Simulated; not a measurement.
# NaBr5YCs2, BLYP: a self-consistent calculation at fixed positions

Program: an electronic-structure code (development build), plane waves with its own PAW datasets. The cell is a crystal's, with a point defect. It was generated, and needn't be a real material.

## Input

Lengths are in Å, energies in eV and positions fractional. Keys for the starting density, mixing and convergence are left out.

```yaml
crystal:
  lattice:
    - [-0.057276, 5.85342, 5.621115]
    - [5.604411, -0.000222, 5.564061]
    - [5.490705, 5.68266, 0.113484]
  atoms:
    - { symbol: Na, position: [0.53457, 0.531467, 0.470349] }
    - { symbol: Br, position: [0.783723, 0.269866, 0.265569] }
    - { symbol: Br, position: [0.265488, 0.735924, 0.204943] }
    - { symbol: Br, position: [0.233873, 0.75476, 0.722408] }
    - { symbol: Br, position: [0.203068, 0.24507, 0.772116] }
    - { symbol: Br, position: [0.749935, 0.770471, 0.25809] }
    - { symbol: "Y", position: [0.004862, 0.996992, 0.968739] }
    - { symbol: Cs, position: [0.254266, 0.281737, 0.250465] }
    - { symbol: Cs, position: [0.830165, 0.774153, 0.6994] }
kpoints:
  mp_grid: { grid: [3, 3, 3], shift: [0.5, 0.5, 0.0] }
magnetization:
  spin_polarized: false
scf:
  occupations: { method: fermi_dirac, width: 0.0985 }
  lower_state_search: "off"
hamiltonian:
  pseudopotentials: { kind: paw }
  xc: blyp
basis:
  ecutwfc: 420
```

## Result

- Free energy: -30717.4889 eV per cell, -3413.0543 eV per atom (its zero depends on the PAW datasets)
- Energy extrapolated to zero smearing: -30717.4326 eV per cell
- Valence electrons: 73
- k-points at the start of the run: 14
- Spin: not polarised

Electrons near each atom are the smooth valence density's integral over a sphere (radii in Å: Na 1.40, Br 1.40, Y 1.40, Cs 1.40). The spheres may overlap, only waves up to 11 Å⁻¹ are summed, and the values aren't ionic charges.

| Atom | Electrons |
|---|---|
| Na 1 | 8.38 |
| Br 2 | 6.11 |
| Br 3 | 6.12 |
| Br 4 | 6.16 |
| Br 5 | 6.19 |
| Br 6 | 6.18 |
| Y 7 | 8.90 |
| Cs 8 | 6.67 |
| Cs 9 | 6.68 |

Long-wave Fourier components of the smooth valence density, as its integral over the cell times exp(-iG·r), in electrons:

| h k l | d, Å | Re | Im |
|---|---|---|---|
| 1 0 0 | 6.599 | 7.11 | -5.00 |
| 1 1 1 | 6.516 | -0.07 | -1.67 |
| 0 1 0 | 6.515 | 0.46 | 7.63 |
| 0 0 1 | 6.342 | -0.88 | -5.90 |
| 1 0 1 | 5.764 | 20.0 | 1.90 |
| 0 1 1 | 5.574 | 9.01 | 2.85 |
| 1 1 0 | 5.534 | 10.2 | -0.68 |
| 1 -1 0 | 4.069 | 18.7 | 1.03 |
| 2 1 1 | 4.054 | 16.1 | -10.1 |
| 1 2 1 | 3.949 | 9.37 | -2.42 |
| 1 1 2 | 3.947 | 19.7 | -1.46 |
| 0 1 -1 | 3.933 | 17.6 | -7.46 |
| 1 0 -1 | 3.906 | 8.25 | -10.7 |
| 2 0 1 | 3.508 | 1.62 | 7.26 |

This state isn't known to be the ground state.
